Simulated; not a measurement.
# Si2Dy2Al3, PBE +U: a self-consistent calculation at fixed positions

Program: an electronic-structure code (development build), plane waves with its own PAW datasets. The cell matches entry 1526744 of the Crystallography Open Database, at 1.036 times its volume per atom.

## Input

Lengths are in Å, energies in eV and positions fractional. Keys for the starting density, mixing and convergence are left out.

```yaml
crystal:
  lattice:
    - [5.13143651, 2.03760117, 0.0]
    - [5.13143651, -2.03760117, 0.0]
    - [1.27479573, 0.0, -6.53391112]
  atoms:
    - { symbol: Si, position: [0.0934, 0.0934, 0.3604], spin: 0.0 }
    - { symbol: Si, position: [0.9066, 0.9066, 0.6396], spin: 0.0 }
    - { symbol: Dy, position: [0.61948, 0.61948, 0.67799], spin: 5.0 }
    - { symbol: Dy, position: [0.38052, 0.38052, 0.32201], spin: -5.0 }
    - { symbol: Al, position: [0.0, 0.0, 0.0], spin: 0.0 }
    - { symbol: Al, position: [0.3055, 0.3055, 0.8662], spin: 0.0 }
    - { symbol: Al, position: [0.6945, 0.6945, 0.1338], spin: 0.0 }
kpoints:
  mp_grid: { grid: [5, 5, 3], shift: [0.0, 0.0, 0.5] }
magnetization:
  spin_polarized: true
scf:
  occupations: { method: fermi_dirac }
hamiltonian:
  pseudopotentials: { kind: paw }
  xc: pbe
  hubbard:
    projectors: all-electron-ortho-atomic
    sites: [{ species: Dy, l: f, u_eff: 4.13 }]
basis:
  ecutwfc: 420
```

## Result

- Free energy: -24097.4935 eV per cell, -3442.4991 eV per atom (its zero depends on the PAW datasets)
- Energy extrapolated to zero smearing: -24097.4589 eV per cell
- Valence electrons: 57
- k-points at the start of the run: 38 (the crystal's symmetry wasn't imposed)
- Spin: collinear
- Total spin moment of the cell: about 0.0 μB

Electrons near each atom are the smooth valence density's integral over a sphere (radii in Å: Si 1.40, Dy 1.40, Al 1.40). The spheres may overlap, only waves up to 11 Å⁻¹ are summed, and the values aren't ionic charges. The spin moments are the program's own, from other spheres that don't overlap.

| Atom | Electrons | Spin moment, μB |
|---|---|---|
| Si 1 | 3.49 | 0.00 |
| Si 2 | 3.49 | 0.00 |
| Dy 3 | 17.82 | 5.04 |
| Dy 4 | 17.82 | -5.04 |
| Al 5 | 2.04 | 0.00 |
| Al 6 | 2.07 | 0.00 |
| Al 7 | 2.07 | 0.00 |

Long-wave Fourier components of the smooth valence density, as its integral over the cell times exp(-iG·r), in electrons:

| h k l | d, Å | Re | Im |
|---|---|---|---|
| 0 0 1 | 6.534 | -14.4 | 0.00 |
| 1 1 0 | 5.037 | 3.34 | 0.00 |
| 1 1 1 | 4.419 | 21.4 | 0.00 |
| 1 0 0 | 3.778 | -17.8 | 0.00 |
| 0 1 0 | 3.778 | -17.8 | 0.00 |
| 1 1 -1 | 3.664 | -23.9 | 0.00 |
| 1 0 1 | 3.377 | -9.29 | 0.01 |
| 0 1 1 | 3.377 | -9.29 | -0.01 |
| 0 0 2 | 3.267 | -16.3 | 0.00 |
| 1 0 -1 | 3.173 | 23.4 | 0.00 |
| 0 1 -1 | 3.173 | 23.4 | 0.00 |
| 1 1 2 | 3.017 | -18.9 | 0.00 |
| 2 1 0 | 2.591 | 14.1 | -0.01 |
| 1 2 0 | 2.591 | 14.1 | 0.01 |

This state isn't known to be the ground state. An open f shell has many self-consistent states, and a run often ends in a higher one.
